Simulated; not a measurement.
# EuN, PBE: a self-consistent calculation at fixed positions

Program: an electronic-structure code (development build), plane waves with its own PAW datasets. The cell is disordered. It was generated, and needn't be a real material.

## Input

Lengths are in Å, energies in eV and positions fractional. Keys for the starting density, mixing and convergence are left out.

```yaml
crystal:
  lattice:
    - [3.051738, -0.170518, 0.006089]
    - [-0.586038, 3.070432, -0.337919]
    - [-0.276392, -0.222199, 3.693834]
  atoms:
    - { symbol: Eu, position: [0.818789, 0.632409, 0.88033] }
    - { symbol: "N", position: [0.447885, 0.970325, 0.445953] }
kpoints:
  mp_grid: { grid: [6, 6, 5], shift: [0.0, 0.0, 0.0] }
magnetization:
  spin_polarized: false
scf:
  occupations: { method: fermi_dirac, width: 0.0555 }
  lower_state_search: "off"
hamiltonian:
  pseudopotentials: { kind: paw }
  xc: pbe
basis:
  ecutwfc: 420
```

## Result

- Free energy: -9144.6949 eV per cell, -4572.3475 eV per atom (its zero depends on the PAW datasets)
- Energy extrapolated to zero smearing: -9144.5723 eV per cell
- Valence electrons: 22
- k-points at the start of the run: 92
- Spin: not polarised

Electrons near each atom are the smooth valence density's integral over a sphere (radii in Å: Eu 1.40, N 1.02). The spheres may overlap, only waves up to 11 Å⁻¹ are summed, and the values aren't ionic charges.

| Atom | Electrons |
|---|---|
| Eu 1 | 14.88 |
| N 2 | 4.61 |

Long-wave Fourier components of the smooth valence density, as its integral over the cell times exp(-iG·r), in electrons:

| h k l | d, Å | Re | Im |
|---|---|---|---|
| 0 0 1 | 3.646 | 4.41 | 6.34 |
| 0 1 0 | 3.005 | -3.07 | 7.78 |
| 1 0 0 | 2.949 | 0.72 | 7.51 |
| 0 1 -1 | 2.546 | -2.78 | 8.61 |
| 1 -1 0 | 2.438 | 0.28 | -7.53 |
| 1 0 -1 | 2.427 | 9.90 | 2.90 |
| 1 0 1 | 2.178 | -0.32 | 7.76 |
| 0 1 1 | 2.143 | -8.46 | -0.53 |
| 1 -1 1 | 2.075 | 7.56 | -1.66 |
| 1 -1 -1 | 1.981 | -0.13 | -5.82 |
| 1 1 0 | 1.879 | -6.52 | -2.41 |
| 0 0 2 | 1.823 | 1.59 | 5.96 |
| 1 1 -1 | 1.807 | -2.86 | 2.36 |
| 0 1 -2 | 1.694 | 4.14 | 2.51 |

This state isn't known to be the ground state.
